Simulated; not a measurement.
# Cr, r2SCAN: a self-consistent calculation at fixed positions

Program: an electronic-structure code (development build), plane waves with its own PAW datasets. The system is an isolated atom, molecule or cluster in a periodic box.

## Input

Lengths are in Å, energies in eV and positions fractional. Keys for the starting density, mixing and convergence are left out.

```yaml
crystal:
  lattice:
    - [8.789153, 0.0, 0.0]
    - [0.0, 9.173603, 0.0]
    - [0.0, 0.0, 8.81078]
  atoms:
    - { symbol: Cr, position: [0.5, 0.5, 0.5], spin: 6.0 }
kpoints:
  mp_grid: { grid: [1, 1, 1], shift: [0.0, 0.0, 0.0] }
magnetization:
  spin_polarized: true
scf:
  occupations: { method: fermi_dirac }
hamiltonian:
  pseudopotentials: { kind: paw }
  xc: r2scan
basis:
  ecutwfc: 500
```

## Result

- Free energy: -3379.2431 eV per cell, -3379.2431 eV per atom (its zero depends on the PAW datasets)
- Energy extrapolated to zero smearing: -3379.2431 eV per cell
- Valence electrons: 14
- k-points at the start of the run: 1
- Spin: collinear
- Total spin moment of the cell: about 6.0 μB

Electrons near each atom are the smooth valence density's integral over a sphere (radii in Å: Cr 1.40). The spheres may overlap, only waves up to 11 Å⁻¹ are summed, and the values aren't ionic charges. The spin moments are the program's own, from other spheres that don't overlap.

| Atom | Electrons | Spin moment, μB |
|---|---|---|
| Cr 1 | 12.80 | 5.99 |

Long-wave Fourier components of the smooth valence density, as its integral over the cell times exp(-iG·r), in electrons:

| h k l | d, Å | Re | Im |
|---|---|---|---|
| 0 1 0 | 9.174 | -13.3 | 0.00 |
| 0 0 1 | 8.811 | -13.2 | 0.00 |
| 1 0 0 | 8.789 | -13.2 | 0.00 |
| 0 1 1 | 6.355 | 12.6 | 0.00 |
| 0 1 -1 | 6.355 | 12.6 | 0.00 |
| 1 1 0 | 6.346 | 12.6 | 0.00 |
| 1 -1 0 | 6.346 | 12.6 | 0.00 |
| 1 0 1 | 6.223 | 12.5 | 0.00 |
| 1 0 -1 | 6.223 | 12.5 | 0.00 |
| 1 1 1 | 5.150 | -12.0 | 0.00 |
| 1 1 -1 | 5.150 | -12.0 | 0.00 |
| 1 -1 1 | 5.150 | -12.0 | 0.00 |
| 1 -1 -1 | 5.150 | -12.0 | 0.00 |
| 0 2 0 | 4.587 | 11.6 | 0.00 |

This state isn't known to be the ground state.
